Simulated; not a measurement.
# P6Hg6Sm2, a composed functional: a self-consistent calculation at fixed positions

Program: an electronic-structure code (development build), plane waves with its own PAW datasets. The cell is a known structure type with other elements put in, at an estimated volume. It was generated, and needn't be a real material.

## Input

Lengths are in Å, energies in eV and positions fractional. Keys for the starting density, mixing and convergence are left out.

```yaml
crystal:
  lattice:
    - [2.215013, 3.836514, 0.0]
    - [-2.215013, 3.836514, 0.0]
    - [0.0, 0.0, 21.878051]
  atoms:
    - { symbol: P, position: [0.3333, 0.3334, 0.587] }
    - { symbol: P, position: [0.6666, 0.6667, 0.087] }
    - { symbol: P, position: [0.3333, 0.3334, 0.913] }
    - { symbol: P, position: [0.6667, 0.6667, 0.413] }
    - { symbol: Hg, position: [0.3333, 0.3334, 0.1312] }
    - { symbol: Hg, position: [0.6666, 0.6667, 0.6312] }
    - { symbol: Hg, position: [0.3333, 0.3334, 0.3688] }
    - { symbol: Hg, position: [0.6667, 0.6667, 0.8688] }
    - { symbol: Hg, position: [0.3333, 0.3334, 0.75] }
    - { symbol: Hg, position: [0.6666, 0.6667, 0.25] }
    - { symbol: P, position: [0.3333, 0.3334, 0.25] }
    - { symbol: P, position: [0.6666, 0.6667, 0.75] }
    - { symbol: Sm, position: [0.0, 0.0, 0.0] }
    - { symbol: Sm, position: [0.0, 0.0, 0.5] }
kpoints:
  mp_grid: { grid: [5, 5, 1], shift: [0.0, 0.0, 0.5] }
magnetization:
  spin_polarized: false
scf:
  occupations: { method: fermi_dirac }
  lower_state_search: "off"
hamiltonian:
  pseudopotentials: { kind: paw }
  xc: { exchange: { rpbe: 0.29, slater: 0.71 }, correlation: lda }
basis:
  ecutwfc: 420
```

## Result

- Free energy: -102522.3488 eV per cell, -7323.0249 eV per atom (its zero depends on the PAW datasets)
- Energy extrapolated to zero smearing: -102521.4739 eV per cell
- Valence electrons: 182
- k-points at the start of the run: 13
- Spin: not polarised

Electrons near each atom are the smooth valence density's integral over a sphere (radii in Å: P 1.39, Hg 1.40, Sm 1.40). The spheres may overlap, only waves up to 11 Å⁻¹ are summed, and the values aren't ionic charges.

| Atom | Electrons |
|---|---|
| P 1 | 4.30 |
| P 2 | 4.30 |
| P 3 | 4.30 |
| P 4 | 4.30 |
| Hg 5 | 18.57 |
| Hg 6 | 18.57 |
| Hg 7 | 18.57 |
| Hg 8 | 18.57 |
| Hg 9 | 18.64 |
| Hg 10 | 18.64 |
| P 11 | 4.51 |
| P 12 | 4.51 |
| Sm 13 | 13.56 |
| Sm 14 | 13.56 |

Long-wave Fourier components of the smooth valence density, as its integral over the cell times exp(-iG·r), in electrons:

| h k l | d, Å | Re | Im |
|---|---|---|---|
| 0 0 2 | 10.939 | -15.1 | 0.00 |
| 0 0 4 | 5.470 | -9.07 | 0.00 |
| 0 1 0 | 3.837 | -31.4 | 0.02 |
| 1 0 0 | 3.837 | -31.4 | -0.01 |
| 1 1 0 | 3.837 | -31.4 | 0.01 |
| 0 1 1 | 3.779 | -11.6 | 0.00 |
| 0 1 -1 | 3.779 | 11.6 | 0.00 |
| 1 0 1 | 3.779 | -11.6 | 0.00 |
| 1 0 -1 | 3.779 | 11.6 | 0.00 |
| 1 1 1 | 3.779 | 11.6 | 0.00 |
| 1 1 -1 | 3.779 | -11.6 | 0.01 |
| 0 0 6 | 3.646 | -9.93 | 0.00 |
| 0 1 2 | 3.620 | 36.8 | -0.01 |
| 0 1 -2 | 3.620 | 36.8 | -0.01 |

This state isn't known to be the ground state.
